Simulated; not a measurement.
# In2Ge4Pr3, PBE: a self-consistent calculation at fixed positions

Program: an electronic-structure code (development build), plane waves with its own PAW datasets. The cell is a crystal's, with a point defect. It was generated, and needn't be a real material.

## Input

Lengths are in Å, energies in eV and positions fractional. Keys for the starting density, mixing and convergence are left out.

```yaml
crystal:
  lattice:
    - [7.391587, 0.140886, -0.209853]
    - [0.140886, 7.186718, -0.073708]
    - [-0.121111, -0.042539, 4.207883]
  atoms:
    - { symbol: In, position: [0.993254, 0.003151, 0.01252] }
    - { symbol: In, position: [0.488778, 0.489506, 0.991968] }
    - { symbol: Ge, position: [0.386058, 0.879461, 0.010153] }
    - { symbol: Ge, position: [0.101683, 0.377044, 0.985792] }
    - { symbol: Ge, position: [0.60645, 0.110372, 0.992898] }
    - { symbol: Ge, position: [0.884369, 0.615875, 0.993534] }
    - { symbol: Pr, position: [0.166213, 0.680624, 0.487763] }
    - { symbol: Pr, position: [0.319665, 0.185659, 0.485416] }
    - { symbol: Pr, position: [0.678779, 0.822503, 0.491997] }
kpoints:
  mp_grid: { grid: [3, 3, 4], shift: [0.5, 0.5, 0.0] }
magnetization:
  spin_polarized: false
scf:
  occupations: { method: fermi_dirac }
  lower_state_search: "off"
hamiltonian:
  pseudopotentials: { kind: paw }
  xc: pbe
basis:
  ecutwfc: 420
```

## Result

- Free energy: -49181.3911 eV per cell, -5464.5990 eV per atom (its zero depends on the PAW datasets)
- Energy extrapolated to zero smearing: -49180.7980 eV per cell
- Valence electrons: 121
- k-points at the start of the run: 19
- Spin: not polarised

Electrons near each atom are the smooth valence density's integral over a sphere (radii in Å: In 1.40, Ge 1.40, Pr 1.40). The spheres may overlap, only waves up to 11 Å⁻¹ are summed, and the values aren't ionic charges.

| Atom | Electrons |
|---|---|
| In 1 | 11.45 |
| In 2 | 11.43 |
| Ge 3 | 13.18 |
| Ge 4 | 13.11 |
| Ge 5 | 13.08 |
| Ge 6 | 13.12 |
| Pr 7 | 10.50 |
| Pr 8 | 10.50 |
| Pr 9 | 10.48 |

Long-wave Fourier components of the smooth valence density, as its integral over the cell times exp(-iG·r), in electrons:

| h k l | d, Å | Re | Im |
|---|---|---|---|
| 1 0 0 | 7.378 | -3.74 | -9.50 |
| 0 1 0 | 7.182 | 4.95 | 8.88 |
| 1 1 0 | 5.247 | -20.5 | 8.10 |
| 1 -1 0 | 5.052 | -3.94 | 0.35 |
| 0 0 1 | 4.202 | 39.9 | -0.82 |
| 1 0 -1 | 3.744 | 3.82 | 6.13 |
| 2 0 0 | 3.689 | 13.3 | -3.72 |
| 0 1 -1 | 3.657 | -3.89 | -4.30 |
| 0 1 1 | 3.598 | -1.06 | -9.10 |
| 0 2 0 | 3.591 | 7.73 | -3.78 |
| 1 0 1 | 3.566 | 1.35 | 6.24 |
| 1 1 -1 | 3.370 | 2.62 | -4.77 |
| 2 1 0 | 3.333 | -15.0 | -4.41 |
| 1 2 0 | 3.278 | 13.8 | 1.82 |

This state isn't known to be the ground state.
